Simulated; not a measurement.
# NaCN, PBE: a self-consistent calculation at fixed positions

Program: an electronic-structure code (development build), plane waves with its own PAW datasets. The cell is a crystal's, with a point defect. It was generated, and needn't be a real material.

## Input

Lengths are in Å, energies in eV and positions fractional. Keys for the starting density, mixing and convergence are left out.

```yaml
crystal:
  lattice:
    - [1.157993, -3.341685, 0.002529]
    - [0.007936, 1.878154, -3.003851]
    - [4.215438, 3.345825, -0.014178]
  atoms:
    - { symbol: Na, position: [0.517665, 0.520765, 0.509298] }
    - { symbol: C, position: [0.987892, 0.979629, 0.959643] }
    - { symbol: "N", position: [0.065639, 0.901586, 0.240407] }
kpoints:
  mp_grid: { grid: [6, 6, 4], shift: [0.0, 0.0, 0.5] }
magnetization:
  spin_polarized: false
scf:
  occupations: { method: fermi_dirac }
  lower_state_search: "off"
hamiltonian:
  pseudopotentials: { kind: paw }
  xc: pbe
basis:
  ecutwfc: 420
```

## Result

- Free energy: -2119.9510 eV per cell, -706.6503 eV per atom (its zero depends on the PAW datasets)
- Energy extrapolated to zero smearing: -2119.9510 eV per cell
- Valence electrons: 18
- k-points at the start of the run: 72
- Spin: not polarised

Electrons near each atom are the smooth valence density's integral over a sphere (radii in Å: Na 1.40, C 1.06, N 1.02). The spheres may overlap, only waves up to 11 Å⁻¹ are summed, and the values aren't ionic charges.

| Atom | Electrons |
|---|---|
| Na 1 | 8.26 |
| C 2 | 3.70 |
| N 3 | 4.86 |

Long-wave Fourier components of the smooth valence density, as the integral over the cell of the density times exp(-iG·r), in electrons:

| h k l | d, Å | Re | Im |
|---|---|---|---|
| 0 0 1 | 4.970 | -4.33 | -3.15 |
| 1 -1 -1 | 3.006 | -1.53 | 0.34 |
| 0 1 0 | 3.001 | -1.63 | 3.11 |
| 1 0 0 | 2.999 | -1.30 | -0.43 |
| 0 1 1 | 2.840 | 10.3 | -2.90 |
| 1 -1 0 | 2.832 | 10.2 | -2.68 |
| 1 0 -1 | 2.832 | 9.95 | 2.08 |
| 0 0 2 | 2.485 | 4.66 | -0.17 |
| 1 -1 -2 | 2.373 | 6.06 | 2.26 |
| 1 0 1 | 2.366 | 6.37 | -2.82 |
| 0 1 -1 | 2.363 | 6.05 | 1.43 |
| 0 1 2 | 2.143 | -6.19 | 0.71 |
| 1 0 -2 | 2.136 | -6.47 | 0.45 |
| 1 -1 1 | 2.134 | -6.27 | -0.64 |

This state isn't known to be the ground state.
